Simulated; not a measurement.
# HgAs2O6, a composed functional: a self-consistent calculation at fixed positions

Program: an electronic-structure code (development build), plane waves with its own PAW datasets. The cell is strained, with displaced atoms. It was generated, and needn't be a real material.

## Input

Lengths are in Å, energies in eV and positions fractional. Keys for the starting density, mixing and convergence are left out.

```yaml
crystal:
  lattice:
    - [4.980681, 0.045693, -0.102742]
    - [-2.450769, 4.302082, 0.00776]
    - [-0.105604, -0.05176, 5.152841]
  atoms:
    - { symbol: Hg, position: [0.009288, 0.972762, 0.992469] }
    - { symbol: As, position: [0.353797, 0.642569, 0.497692] }
    - { symbol: As, position: [0.699214, 0.281948, 0.522947] }
    - { symbol: O, position: [0.43017, 0.006607, 0.299154] }
    - { symbol: O, position: [0.050966, 0.415609, 0.313494] }
    - { symbol: O, position: [0.600433, 0.572572, 0.286732] }
    - { symbol: O, position: [0.007116, 0.624265, 0.714392] }
    - { symbol: O, position: [0.638544, 0.998162, 0.689719] }
    - { symbol: O, position: [0.437807, 0.432539, 0.696733] }
kpoints:
  mp_grid: { grid: [4, 4, 4], shift: [0.0, 0.5, 0.5] }
magnetization:
  spin_polarized: false
scf:
  occupations: { method: fermi_dirac }
  lower_state_search: "off"
hamiltonian:
  pseudopotentials: { kind: paw }
  xc: { exchange: slater, correlation: pbe }
basis:
  ecutwfc: 420
```

## Result

- Free energy: -26178.3982 eV per cell, -2908.7109 eV per atom (its zero depends on the PAW datasets)
- Energy extrapolated to zero smearing: -26178.3965 eV per cell
- Valence electrons: 86
- k-points at the start of the run: 32
- Spin: not polarised

Electrons near each atom are the smooth valence density's integral over a sphere (radii in Å: Hg 1.40, As 1.40, O 0.95). The spheres may overlap, only waves up to 11 Å⁻¹ are summed, and the values aren't ionic charges.

| Atom | Electrons |
|---|---|
| Hg 1 | 18.25 |
| As 2 | 16.88 |
| As 3 | 16.54 |
| O 4 | 5.69 |
| O 5 | 5.80 |
| O 6 | 5.59 |
| O 7 | 5.59 |
| O 8 | 5.96 |
| O 9 | 5.78 |

Long-wave Fourier components of the smooth valence density, as the integral over the cell of the density times exp(-iG·r), in electrons:

| h k l | d, Å | Re | Im |
|---|---|---|---|
| 0 0 1 | 5.149 | -18.3 | 2.33 |
| 1 0 0 | 4.347 | -2.28 | 1.88 |
| 0 1 0 | 4.324 | -1.69 | 1.37 |
| 1 -1 0 | 4.281 | -2.65 | 2.94 |
| 1 0 -1 | 3.399 | 28.6 | -4.04 |
| 0 1 -1 | 3.344 | 23.6 | 3.78 |
| 1 -1 -1 | 3.334 | 25.0 | -9.06 |
| 0 1 1 | 3.280 | 22.7 | 5.40 |
| 1 -1 1 | 3.251 | 27.0 | -9.01 |
| 1 0 1 | 3.249 | 21.0 | -0.85 |
| 0 0 2 | 2.574 | 9.33 | -1.21 |
| 1 1 0 | 2.514 | 19.6 | 5.36 |
| 2 -1 0 | 2.489 | 15.3 | -10.5 |
| 1 -2 0 | 2.475 | 11.1 | -12.4 |

This state isn't known to be the ground state.
